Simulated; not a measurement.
# Ge4Ti4, r2SCAN: a self-consistent calculation at fixed positions

Program: an electronic-structure code (development build), plane waves with its own PAW datasets. The cell is a known structure type with other elements put in, at an estimated volume. It was generated, and needn't be a real material.

## Input

Lengths are in Å, energies in eV and positions fractional. Keys for the starting density, mixing and convergence are left out.

```yaml
crystal:
  lattice:
    - [1.766384, 3.059465, 0.0]
    - [-1.766384, 3.059465, 0.0]
    - [0.0, 0.0, 11.904946]
  atoms:
    - { symbol: Ge, position: [0.0, 0.0, 0.0] }
    - { symbol: Ge, position: [0.0, 0.0, 0.5] }
    - { symbol: Ge, position: [0.3333, 0.3334, 0.75] }
    - { symbol: Ge, position: [0.6666, 0.6667, 0.25] }
    - { symbol: Ti, position: [0.3333, 0.3334, 0.125] }
    - { symbol: Ti, position: [0.6666, 0.6667, 0.625] }
    - { symbol: Ti, position: [0.3333, 0.3334, 0.375] }
    - { symbol: Ti, position: [0.6667, 0.6667, 0.875] }
kpoints:
  mp_grid: { grid: [6, 6, 2], shift: [0.0, 0.0, 0.5] }
magnetization:
  spin_polarized: false
scf:
  occupations: { method: methfessel_paxton, width: 0.071 }
  lower_state_search: "off"
hamiltonian:
  pseudopotentials: { kind: paw }
  xc: r2scan
basis:
  ecutwfc: 500
```

## Result

- Free energy: -27232.6685 eV per cell, -3404.0836 eV per atom (its zero depends on the PAW datasets)
- Energy extrapolated to zero smearing: -27232.6662 eV per cell
- Valence electrons: 104
- k-points at the start of the run: 36
- Spin: not polarised

Electrons near each atom are the smooth valence density's integral over a sphere (radii in Å: Ge 1.40, Ti 1.40). The spheres may overlap, only waves up to 11 Å⁻¹ are summed, and the values aren't ionic charges.

| Atom | Electrons |
|---|---|
| Ge 1 | 13.45 |
| Ge 2 | 13.45 |
| Ge 3 | 13.46 |
| Ge 4 | 13.46 |
| Ti 5 | 11.14 |
| Ti 6 | 11.14 |
| Ti 7 | 11.14 |
| Ti 8 | 11.14 |

Long-wave Fourier components of the smooth valence density, as its integral over the cell times exp(-iG·r), in electrons:

| h k l | d, Å | Re | Im |
|---|---|---|---|
| 0 0 2 | 5.952 | -0.06 | 0.00 |
| 0 1 0 | 3.059 | -5.01 | 0.01 |
| 1 0 0 | 3.059 | -5.00 | -0.01 |
| 1 1 0 | 3.059 | -5.00 | 0.00 |
| 0 0 4 | 2.976 | 10.1 | 0.00 |
| 0 1 1 | 2.963 | -0.97 | 0.00 |
| 0 1 -1 | 2.963 | 0.97 | 0.00 |
| 1 0 1 | 2.963 | -0.97 | 0.00 |
| 1 0 -1 | 2.963 | 0.97 | 0.00 |
| 1 1 1 | 2.963 | 0.96 | 0.00 |
| 1 1 -1 | 2.963 | -0.97 | 0.00 |
| 0 1 2 | 2.721 | 27.6 | 0.00 |
| 0 1 -2 | 2.721 | 27.6 | 0.00 |
| 1 0 2 | 2.721 | 27.5 | 0.01 |

This state isn't known to be the ground state.
